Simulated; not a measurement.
# Cu2Sr2Sb2, a composed functional: a self-consistent calculation at fixed positions

Program: an electronic-structure code (development build), plane waves with its own PAW datasets. The cell is a known structure type with other elements put in, at an estimated volume. It was generated, and needn't be a real material.

## Input

Lengths are in Å, energies in eV and positions fractional. Keys for the starting density, mixing and convergence are left out.

```yaml
crystal:
  lattice:
    - [2.253654, 3.903442, 0.0]
    - [-2.253654, 3.903442, 0.0]
    - [0.0, 0.0, 8.389458]
  atoms:
    - { symbol: Cu, position: [0.0, 0.0, 0.0] }
    - { symbol: Cu, position: [0.0, 0.0, 0.5] }
    - { symbol: Sr, position: [0.3333, 0.3334, 0.25] }
    - { symbol: Sr, position: [0.6666, 0.6667, 0.75] }
    - { symbol: Sb, position: [0.3333, 0.3334, 0.75] }
    - { symbol: Sb, position: [0.6666, 0.6667, 0.25] }
kpoints:
  mp_grid: { grid: [5, 5, 2], shift: [0.0, 0.0, 0.5] }
magnetization:
  spin_polarized: false
scf:
  occupations: { method: fermi_dirac }
  lower_state_search: "off"
hamiltonian:
  pseudopotentials: { kind: paw }
  xc: { exchange: r2scan, correlation: pbe }
basis:
  ecutwfc: 500
```

## Result

- Free energy: -33362.1915 eV per cell, -5560.3652 eV per atom (its zero depends on the PAW datasets)
- Energy extrapolated to zero smearing: -33362.1531 eV per cell
- Valence electrons: 88
- k-points at the start of the run: 9
- Spin: not polarised

Electrons near each atom are the smooth valence density's integral over a sphere (radii in Å: Cu 1.40, Sr 1.40, Sb 1.40). The spheres may overlap, only waves up to 11 Å⁻¹ are summed, and the values aren't ionic charges.

| Atom | Electrons |
|---|---|
| Cu 1 | 18.10 |
| Cu 2 | 18.10 |
| Sr 3 | 8.48 |
| Sr 4 | 8.48 |
| Sb 5 | 13.44 |
| Sb 6 | 13.44 |

Long-wave Fourier components of the smooth valence density, as the integral over the cell of the density times exp(-iG·r), in electrons:

| h k l | d, Å | Re | Im |
|---|---|---|---|
| 0 0 2 | 4.195 | -2.71 | 0.00 |
| 1 0 0 | 3.903 | 15.5 | -0.01 |
| 0 1 0 | 3.903 | 15.5 | 0.01 |
| 1 1 0 | 3.903 | 15.5 | 0.00 |
| 1 0 1 | 3.539 | 8.01 | 0.00 |
| 1 0 -1 | 3.539 | -8.01 | 0.00 |
| 0 1 1 | 3.539 | 8.01 | 0.00 |
| 0 1 -1 | 3.539 | -8.01 | 0.00 |
| 1 1 1 | 3.539 | -8.01 | 0.00 |
| 1 1 -1 | 3.539 | 8.01 | 0.00 |
| 0 1 2 | 2.858 | 41.4 | 0.00 |
| 0 1 -2 | 2.858 | 41.4 | 0.00 |
| 1 0 2 | 2.858 | 41.4 | 0.00 |
| 1 0 -2 | 2.858 | 41.4 | 0.00 |

This state isn't known to be the ground state.
